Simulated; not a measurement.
# AlGeO4, PBE: a self-consistent calculation at fixed positions

Program: an electronic-structure code (development build), plane waves with its own PAW datasets. The cell is a known structure type with other elements put in, then strained and with its atoms displaced. It was generated, and needn't be a real material.

## Input

Lengths are in Å, energies in eV and positions fractional. Keys for the starting density, mixing and convergence are left out.

```yaml
crystal:
  lattice:
    - [-2.421676, 2.581572, 3.165606]
    - [2.46164, -2.553539, 3.174374]
    - [2.256117, 2.387981, -3.145006]
  atoms:
    - { symbol: Al, position: [0.999529, 0.99963, 0.989951] }
    - { symbol: Ge, position: [0.244014, 0.737608, 0.486747] }
    - { symbol: O, position: [0.380272, 0.390309, 0.499291] }
    - { symbol: O, position: [0.600458, 0.100797, 0.953537] }
    - { symbol: O, position: [0.911437, 0.887836, 0.509411] }
    - { symbol: O, position: [0.13971, 0.657291, 0.030253] }
kpoints:
  mp_grid: { grid: [5, 5, 5], shift: [0.0, 0.0, 0.5] }
magnetization:
  spin_polarized: false
scf:
  occupations: { method: fermi_dirac }
  lower_state_search: "off"
hamiltonian:
  pseudopotentials: { kind: paw }
  xc: pbe
basis:
  ecutwfc: 420
```

## Result

- Free energy: -7101.0728 eV per cell, -1183.5121 eV per atom (its zero depends on the PAW datasets)
- Energy extrapolated to zero smearing: -7100.9705 eV per cell
- Valence electrons: 41
- k-points at the start of the run: 63
- Spin: not polarised

Electrons near each atom are the smooth valence density's integral over a sphere (radii in Å: Al 1.40, Ge 1.40, O 0.95). The spheres may overlap, only waves up to 11 Å⁻¹ are summed, and the values aren't ionic charges.

| Atom | Electrons |
|---|---|
| Al 1 | 3.19 |
| Ge 2 | 14.69 |
| O 3 | 5.60 |
| O 4 | 5.66 |
| O 5 | 5.67 |
| O 6 | 5.71 |

Long-wave Fourier components of the smooth valence density, as its integral over the cell times exp(-iG·r), in electrons:

| h k l | d, Å | Re | Im |
|---|---|---|---|
| 1 0 0 | 3.924 | 1.05 | -12.4 |
| 0 1 -1 | 3.889 | 0.55 | -11.4 |
| 0 1 0 | 3.804 | 1.27 | 11.8 |
| 1 0 -1 | 3.757 | 1.70 | 11.7 |
| 1 -1 0 | 3.538 | -9.55 | -0.56 |
| 0 0 1 | 3.304 | -9.57 | -0.06 |
| 1 1 -1 | 3.170 | -10.6 | -0.19 |
| 1 -1 1 | 2.480 | -6.52 | 0.09 |
| 0 2 -1 | 2.365 | 6.58 | -14.0 |
| 2 0 -1 | 2.357 | 6.82 | -14.5 |
| 1 -1 -1 | 2.355 | -6.01 | -0.96 |
| 1 1 0 | 2.305 | 9.69 | 14.7 |
| 1 1 -2 | 2.270 | 9.95 | 13.4 |
| 2 -1 0 | 2.130 | 1.10 | 6.82 |

This state isn't known to be the ground state.
